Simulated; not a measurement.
# B2Sr, r2SCAN: a self-consistent calculation at fixed positions

Program: an electronic-structure code (development build), plane waves with its own PAW datasets. The cell is a known structure type with other elements put in, at an estimated volume. It was generated, and needn't be a real material.

## Input

Lengths are in Å, energies in eV and positions fractional. Keys for the starting density, mixing and convergence are left out.

```yaml
crystal:
  lattice:
    - [1.721133, 2.981086, 0.0]
    - [-1.721133, 2.981086, 0.0]
    - [0.0, 0.0, 3.960091]
  atoms:
    - { symbol: B, position: [0.3333, 0.3334, 0.5] }
    - { symbol: B, position: [0.6666, 0.6667, 0.5] }
    - { symbol: Sr, position: [0.0, 0.0, 0.0] }
kpoints:
  mp_grid: { grid: [6, 6, 5], shift: [0.0, 0.0, 0.0] }
magnetization:
  spin_polarized: false
scf:
  occupations: { method: fermi_dirac }
  lower_state_search: "off"
hamiltonian:
  pseudopotentials: { kind: paw }
  xc: r2scan
basis:
  ecutwfc: 500
```

## Result

- Free energy: -3867.4999 eV per cell, -1289.1666 eV per atom (its zero depends on the PAW datasets)
- Energy extrapolated to zero smearing: -3867.4840 eV per cell
- Valence electrons: 16
- k-points at the start of the run: 39
- Spin: not polarised

Electrons near each atom are the smooth valence density's integral over a sphere (radii in Å: B 1.15, Sr 1.40). The spheres may overlap, only waves up to 11 Å⁻¹ are summed, and the values aren't ionic charges.

| Atom | Electrons |
|---|---|
| B 1 | 2.76 |
| B 2 | 2.76 |
| Sr 3 | 8.31 |

Long-wave Fourier components of the smooth valence density, as its integral over the cell times exp(-iG·r), in electrons:

| h k l | d, Å | Re | Im |
|---|---|---|---|
| 0 0 1 | 3.960 | 2.16 | 0.00 |
| 0 1 0 | 2.981 | 3.27 | 0.00 |
| 1 0 0 | 2.981 | 3.27 | 0.00 |
| 1 1 0 | 2.981 | 3.27 | 0.00 |
| 0 1 1 | 2.382 | 4.23 | 0.00 |
| 0 1 -1 | 2.382 | 4.23 | 0.00 |
| 1 0 1 | 2.382 | 4.23 | 0.00 |
| 1 0 -1 | 2.382 | 4.23 | 0.00 |
| 1 1 1 | 2.382 | 4.23 | 0.00 |
| 1 1 -1 | 2.382 | 4.23 | 0.00 |
| 0 0 2 | 1.980 | 3.01 | 0.00 |
| 1 -1 0 | 1.721 | 1.68 | 0.00 |
| 1 2 0 | 1.721 | 1.68 | 0.00 |
| 2 1 0 | 1.721 | 1.68 | 0.00 |

This state isn't known to be the ground state.
